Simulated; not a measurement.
# CH4, PBE: a self-consistent calculation at fixed positions

Program: an electronic-structure code (development build), plane waves with its own PAW datasets. The system is an isolated atom, molecule or cluster in a periodic box.

## Input

Lengths are in Å, energies in eV and positions fractional. Keys for the starting density, mixing and convergence are left out.

```yaml
crystal:
  lattice:
    - [12.045899, 0.0, 0.0]
    - [0.0, 11.935682, 0.0]
    - [0.0, 0.0, 12.070239]
  atoms:
    - { symbol: C, position: [0.506002256, 0.513819384, 0.509286977] }
    - { symbol: H, position: [0.434639047, 0.561326882, 0.489054388] }
    - { symbol: H, position: [0.541213257, 0.507417878, 0.43376259] }
    - { symbol: H, position: [0.488210459, 0.438652612, 0.533521715] }
    - { symbol: H, position: [0.565360953, 0.561347388, 0.56623741] }
kpoints:
  mp_grid: { grid: [1, 1, 1], shift: [0.0, 0.0, 0.0] }
magnetization:
  spin_polarized: false
scf:
  occupations: { method: fixed }
  lower_state_search: "off"
hamiltonian:
  pseudopotentials: { kind: paw }
  xc: pbe
basis:
  ecutwfc: 420
```

## Result

- Free energy: -315.0828 eV per cell, -63.0166 eV per atom (its zero depends on the PAW datasets)
- Valence electrons: 8
- k-points at the start of the run: 1
- Spin: not polarised

Electrons near each atom are the smooth valence density's integral over a sphere (radii in Å: C 1.06, H 0.66). The spheres may overlap, only waves up to 11 Å⁻¹ are summed, and the values aren't ionic charges.

| Atom | Electrons |
|---|---|
| C 1 | 4.82 |
| H 2 | 0.91 |
| H 3 | 0.99 |
| H 4 | 1.04 |
| H 5 | 0.81 |

Long-wave Fourier components of the smooth valence density, as its integral over the cell times exp(-iG·r), in electrons:

| h k l | d, Å | Re | Im |
|---|---|---|---|
| 0 0 1 | 12.070 | -7.58 | 0.38 |
| 1 0 0 | 12.046 | -7.57 | 0.32 |
| 0 1 0 | 11.936 | -7.54 | 0.75 |
| 1 0 1 | 8.526 | 7.11 | -0.62 |
| 1 0 -1 | 8.526 | 7.23 | 0.08 |
| 0 1 1 | 8.487 | 7.09 | -1.03 |
| 0 1 -1 | 8.487 | 7.19 | -0.37 |
| 1 1 0 | 8.479 | 7.10 | -0.99 |
| 1 -1 0 | 8.479 | 7.19 | 0.36 |
| 1 1 1 | 6.938 | -6.64 | 1.14 |
| 1 1 -1 | 6.938 | -6.83 | 0.65 |
| 1 -1 1 | 6.938 | -6.79 | 0.00 |
| 1 -1 -1 | 6.938 | -6.81 | -0.73 |
| 0 0 2 | 6.035 | 6.44 | -0.67 |

This state isn't known to be the ground state.
